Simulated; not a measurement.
# F12Sb2Mn, r2SCAN: a self-consistent calculation at fixed positions

Program: an electronic-structure code (development build), plane waves with its own PAW datasets. The cell is strained, with displaced atoms. It was generated, and needn't be a real material.

## Input

Lengths are in Å, energies in eV and positions fractional. Keys for the starting density, mixing and convergence are left out.

```yaml
crystal:
  lattice:
    - [5.124719, 0.060841, -0.000849]
    - [2.592838, 4.844093, -0.00062]
    - [0.157773, 2.636612, 8.260738]
  atoms:
    - { symbol: F, position: [0.955036, 0.200979, 0.579905] }
    - { symbol: F, position: [0.042708, 0.724015, 0.414594] }
    - { symbol: F, position: [0.962992, 0.235526, 0.865831] }
    - { symbol: F, position: [0.987267, 0.80379, 0.118008] }
    - { symbol: Sb, position: [0.242211, 0.007854, 0.769611] }
    - { symbol: Sb, position: [0.754512, 0.025193, 0.234322] }
    - { symbol: F, position: [0.557722, 0.765318, 0.91679] }
    - { symbol: F, position: [0.499456, 0.202619, 0.06188] }
    - { symbol: Mn, position: [0.480479, 0.530544, 0.4863] }
    - { symbol: F, position: [0.45191, 0.846394, 0.610551] }
    - { symbol: F, position: [0.515348, 0.220599, 0.353375] }
    - { symbol: F, position: [0.070884, 0.761231, 0.790662] }
    - { symbol: F, position: [0.923581, 0.2007, 0.223282] }
    - { symbol: F, position: [0.419385, 0.238273, 0.671666] }
    - { symbol: F, position: [0.618555, 0.770367, 0.310771] }
kpoints:
  mp_grid: { grid: [4, 4, 2], shift: [0.5, 0.0, 0.0] }
magnetization:
  spin_polarized: false
scf:
  occupations: { method: fermi_dirac }
  lower_state_search: "off"
hamiltonian:
  pseudopotentials: { kind: paw }
  xc: r2scan
basis:
  ecutwfc: 500
```

## Result

- Free energy: -26613.5353 eV per cell, -1774.2357 eV per atom (its zero depends on the PAW datasets)
- Energy extrapolated to zero smearing: -26613.4034 eV per cell
- Valence electrons: 129
- k-points at the start of the run: 16
- Spin: not polarised

Electrons near each atom are the smooth valence density's integral over a sphere (radii in Å: F 0.96, Sb 1.40, Mn 1.40). The spheres may overlap, only waves up to 11 Å⁻¹ are summed, and the values aren't ionic charges.

| Atom | Electrons |
|---|---|
| F 1 | 6.80 |
| F 2 | 6.83 |
| F 3 | 6.83 |
| F 4 | 6.87 |
| Sb 5 | 14.90 |
| Sb 6 | 16.96 |
| F 7 | 6.83 |
| F 8 | 6.90 |
| Mn 9 | 14.09 |
| F 10 | 6.81 |
| F 11 | 6.91 |
| F 12 | 6.76 |
| F 13 | 7.09 |
| F 14 | 6.80 |
| F 15 | 6.87 |

Long-wave Fourier components of the smooth valence density, as the integral over the cell of the density times exp(-iG·r), in electrons:

| h k l | d, Å | Re | Im |
|---|---|---|---|
| 0 0 1 | 8.261 | -13.1 | -1.59 |
| 0 1 1 | 4.654 | 13.7 | -0.82 |
| 0 1 0 | 4.585 | 24.5 | -0.44 |
| 1 1 0 | 4.496 | 14.2 | 3.21 |
| 1 0 0 | 4.450 | -9.85 | 2.94 |
| 1 1 1 | 4.252 | 20.8 | -1.05 |
| 1 0 -1 | 4.154 | -16.8 | 3.63 |
| 0 0 2 | 4.130 | -14.9 | 3.63 |
| 1 0 1 | 3.717 | 43.0 | 6.19 |
| 1 1 -1 | 3.703 | -38.9 | 3.92 |
| 0 1 2 | 3.674 | -42.0 | -2.98 |
| 0 1 -1 | 3.575 | 13.4 | -2.05 |
| 1 1 2 | 3.325 | 13.0 | -1.63 |
| 1 0 -2 | 3.250 | -14.7 | -2.17 |

This state isn't known to be the ground state. Spin polarisation was switched off, and a magnetic state may lie much lower.
